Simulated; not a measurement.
# Ge6Mn6Sc, a composed functional: a self-consistent calculation at fixed positions

Program: an electronic-structure code (development build), plane waves with its own PAW datasets. The cell is strained, with displaced atoms. It was generated, and needn't be a real material.

## Input

Lengths are in Å, energies in eV and positions fractional. Keys for the starting density, mixing and convergence are left out.

```yaml
crystal:
  lattice:
    - [5.207761, -0.014531, 0.009954]
    - [-2.616465, 4.541163, 0.011001]
    - [0.015577, 0.028871, 8.192207]
  atoms:
    - { symbol: Ge, position: [0.014212, 0.996107, 0.178663] }
    - { symbol: Ge, position: [0.956087, 0.98768, 0.853859] }
    - { symbol: Mn, position: [0.510453, 0.966853, 0.291813] }
    - { symbol: Mn, position: [0.48124, 0.512349, 0.255913] }
    - { symbol: Mn, position: [0.991998, 0.427229, 0.257069] }
    - { symbol: Mn, position: [0.043727, 0.48336, 0.744451] }
    - { symbol: Mn, position: [0.490658, 0.445682, 0.73713] }
    - { symbol: Mn, position: [0.539321, 0.004066, 0.747411] }
    - { symbol: Sc, position: [0.012875, 0.003102, 0.505908] }
    - { symbol: Ge, position: [0.299017, 0.65852, 0.964235] }
    - { symbol: Ge, position: [0.589756, 0.339253, 0.995912] }
    - { symbol: Ge, position: [0.373457, 0.680848, 0.485715] }
    - { symbol: Ge, position: [0.716336, 0.329252, 0.517003] }
kpoints:
  mp_grid: { grid: [4, 4, 3], shift: [0.0, 0.5, 0.5] }
magnetization:
  spin_polarized: false
scf:
  occupations: { method: fermi_dirac }
  lower_state_search: "off"
hamiltonian:
  pseudopotentials: { kind: paw }
  xc:
    exchange: { pbe: { weight: 1.0, kappa: 1.191, mu: 0.1362 } }
    correlation: pbesol
basis:
  ecutwfc: 420
```

## Result

- Free energy: -50933.7435 eV per cell, -3917.9803 eV per atom (its zero depends on the PAW datasets)
- Energy extrapolated to zero smearing: -50933.4214 eV per cell
- Valence electrons: 185
- k-points at the start of the run: 24
- Spin: not polarised

Electrons near each atom are the smooth valence density's integral over a sphere (radii in Å: Ge 1.40, Mn 1.40, Sc 1.40). The spheres may overlap, only waves up to 11 Å⁻¹ are summed, and the values aren't ionic charges.

| Atom | Electrons |
|---|---|
| Ge 1 | 13.02 |
| Ge 2 | 12.99 |
| Mn 3 | 15.08 |
| Mn 4 | 14.87 |
| Mn 5 | 14.74 |
| Mn 6 | 15.03 |
| Mn 7 | 14.90 |
| Mn 8 | 14.93 |
| Sc 9 | 9.55 |
| Ge 10 | 13.19 |
| Ge 11 | 13.00 |
| Ge 12 | 13.68 |
| Ge 13 | 13.38 |

Long-wave Fourier components of the smooth valence density, as its integral over the cell times exp(-iG·r), in electrons:

| h k l | d, Å | Re | Im |
|---|---|---|---|
| 0 0 1 | 8.192 | -3.27 | 2.93 |
| 0 1 0 | 4.534 | -14.8 | -6.61 |
| 1 -1 0 | 4.527 | -12.4 | 16.0 |
| 1 0 0 | 4.505 | -18.1 | -1.43 |
| 0 0 2 | 4.096 | -30.1 | 11.5 |
| 0 1 1 | 3.979 | 4.25 | -2.33 |
| 1 -1 -1 | 3.962 | 8.00 | -1.57 |
| 1 -1 1 | 3.962 | 15.5 | -9.78 |
| 1 0 1 | 3.959 | 2.85 | -7.54 |
| 0 1 -1 | 3.955 | -2.38 | 2.50 |
| 1 0 -1 | 3.936 | 6.77 | -2.98 |
| 0 1 2 | 3.050 | -8.62 | 10.3 |
| 1 0 2 | 3.041 | 1.03 | -5.69 |
| 1 -1 -2 | 3.038 | 10.3 | -5.92 |

This state isn't known to be the ground state.
